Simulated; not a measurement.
# Se6Ge2Ag2, PBE: a self-consistent calculation at fixed positions

Program: an electronic-structure code (development build), plane waves with its own PAW datasets. The cell is a known structure type with other elements put in, at an estimated volume. It was generated, and needn't be a real material.

## Input

Lengths are in Å, energies in eV and positions fractional. Keys for the starting density, mixing and convergence are left out.

```yaml
crystal:
  lattice:
    - [-2.829459, 0.0, 6.39107]
    - [6.12963, 0.0, 0.0]
    - [1.650085, 6.018593, 3.195535]
  atoms:
    - { symbol: Se, position: [0.07831, 0.09689, 0.86722] }
    - { symbol: Se, position: [0.94553, 0.46411, 0.13278] }
    - { symbol: Ge, position: [0.7241, 0.8051, 0.0478] }
    - { symbol: Ge, position: [0.7719, 0.3529, 0.9522] }
    - { symbol: Se, position: [0.51661, 0.96001, 0.10538] }
    - { symbol: Se, position: [0.62199, 0.56539, 0.89462] }
    - { symbol: Se, position: [0.69343, 0.57983, 0.33474] }
    - { symbol: Se, position: [0.02817, 0.41457, 0.66526] }
    - { symbol: Ag, position: [0.11348, 0.0855, 0.35108] }
    - { symbol: Ag, position: [0.46456, 0.93658, 0.64892] }
kpoints:
  mp_grid: { grid: [3, 4, 3], shift: [0.0, 0.5, 0.5] }
magnetization:
  spin_polarized: false
scf:
  occupations: { method: fermi_dirac }
  lower_state_search: "off"
hamiltonian:
  pseudopotentials: { kind: paw }
  xc: pbe
basis:
  ecutwfc: 420
```

## Result

- Free energy: -56574.8271 eV per cell, -5657.4827 eV per atom (its zero depends on the PAW datasets)
- Energy extrapolated to zero smearing: -56574.7568 eV per cell
- Valence electrons: 162
- k-points at the start of the run: 18
- Spin: not polarised

Electrons near each atom are the smooth valence density's integral over a sphere (radii in Å: Se 1.40, Ge 1.40, Ag 1.40). The spheres may overlap, only waves up to 11 Å⁻¹ are summed, and the values aren't ionic charges.

| Atom | Electrons |
|---|---|
| Se 1 | 15.37 |
| Se 2 | 15.37 |
| Ge 3 | 14.87 |
| Ge 4 | 14.87 |
| Se 5 | 15.76 |
| Se 6 | 15.76 |
| Se 7 | 15.38 |
| Se 8 | 15.38 |
| Ag 9 | 17.76 |
| Ag 10 | 17.77 |

Long-wave Fourier components of the smooth valence density, as its integral over the cell times exp(-iG·r), in electrons:

| h k l | d, Å | Re | Im |
|---|---|---|---|
| 0 0 1 | 6.019 | 30.9 | 0.00 |
| 1 0 0 | 5.645 | 6.56 | 29.7 |
| 1 0 1 | 5.645 | 6.56 | 29.7 |
| 0 1 1 | 5.081 | -0.68 | 2.73 |
| 0 1 0 | 5.081 | 0.68 | -2.73 |
| 1 -1 1 | 4.038 | -12.1 | -12.7 |
| 1 -1 -1 | 4.038 | 12.1 | 12.7 |
| 1 0 2 | 3.398 | -12.9 | 31.6 |
| 1 0 -1 | 3.398 | -12.9 | 31.6 |
| 2 -1 0 | 3.307 | 21.8 | 4.39 |
| 2 -1 1 | 3.307 | -21.8 | -4.39 |
| 0 1 2 | 3.263 | 14.4 | -2.37 |
| 0 1 -1 | 3.263 | -14.4 | 2.37 |
| 2 0 1 | 3.196 | -10.4 | 13.4 |

This state isn't known to be the ground state.
